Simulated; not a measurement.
# Cr2Cl6, a composed functional: a self-consistent calculation at fixed positions

Program: an electronic-structure code (development build), plane waves with its own PAW datasets. The cell is a known structure type with other elements put in, at an estimated volume. It was generated, and needn't be a real material.

## Input

Lengths are in Å, energies in eV and positions fractional. Keys for the starting density, mixing and convergence are left out.

```yaml
crystal:
  lattice:
    - [6.25769715, 0.0, 0.0]
    - [-3.12884858, 5.41932849, 0.0]
    - [0.0, 0.0, 6.72957248]
  atoms:
    - { symbol: Cr, position: [0.3333, 0.6667, 0.25] }
    - { symbol: Cr, position: [0.6666, 0.3333, 0.75] }
    - { symbol: Cl, position: [0.3333, 0.0, 0.25] }
    - { symbol: Cl, position: [0.3333, 0.3333, 0.75] }
    - { symbol: Cl, position: [0.0, 0.3333, 0.25] }
    - { symbol: Cl, position: [0.6667, 0.0, 0.75] }
    - { symbol: Cl, position: [0.6667, 0.6667, 0.25] }
    - { symbol: Cl, position: [0.0, 0.6667, 0.75] }
kpoints:
  mp_grid: { grid: [4, 4, 3], shift: [0.0, 0.0, 0.0] }
magnetization:
  spin_polarized: false
scf:
  occupations: { method: fermi_dirac }
  lower_state_search: "off"
hamiltonian:
  pseudopotentials: { kind: paw }
  xc: { exchange: rpbe, correlation: pbe }
basis:
  ecutwfc: 420
```

## Result

- Free energy: -13267.2233 eV per cell, -1658.4029 eV per atom (its zero depends on the PAW datasets)
- Energy extrapolated to zero smearing: -13266.8837 eV per cell
- Valence electrons: 70
- k-points at the start of the run: 20
- Spin: not polarised

Electrons near each atom are the smooth valence density's integral over a sphere (radii in Å: Cr 1.40, Cl 1.28). The spheres may overlap, only waves up to 11 Å⁻¹ are summed, and the values aren't ionic charges.

| Atom | Electrons |
|---|---|
| Cr 1 | 13.77 |
| Cr 2 | 13.77 |
| Cl 3 | 6.26 |
| Cl 4 | 6.26 |
| Cl 5 | 6.26 |
| Cl 6 | 6.26 |
| Cl 7 | 6.26 |
| Cl 8 | 6.26 |

Long-wave Fourier components of the smooth valence density, as the integral over the cell of the density times exp(-iG·r), in electrons:

| h k l | d, Å | Re | Im |
|---|---|---|---|
| 0 1 0 | 5.419 | -12.0 | 0.00 |
| 1 -1 0 | 5.419 | -12.0 | 0.00 |
| 1 0 0 | 5.419 | -12.0 | 0.00 |
| 0 1 1 | 4.221 | 19.2 | 0.00 |
| 0 1 -1 | 4.221 | -19.2 | 0.00 |
| 1 -1 1 | 4.221 | 19.2 | 0.01 |
| 1 -1 -1 | 4.221 | -19.2 | -0.01 |
| 1 0 1 | 4.221 | -19.2 | -0.01 |
| 1 0 -1 | 4.221 | 19.2 | 0.01 |
| 0 0 2 | 3.365 | -43.8 | 0.00 |
| 1 -2 0 | 3.129 | 8.03 | 0.01 |
| 1 1 0 | 3.129 | 8.02 | 0.01 |
| 2 -1 0 | 3.129 | 8.02 | 0.01 |
| 0 1 2 | 2.859 | 9.08 | 0.00 |

This state isn't known to be the ground state. Spin polarisation was switched off, and a magnetic state may lie much lower.
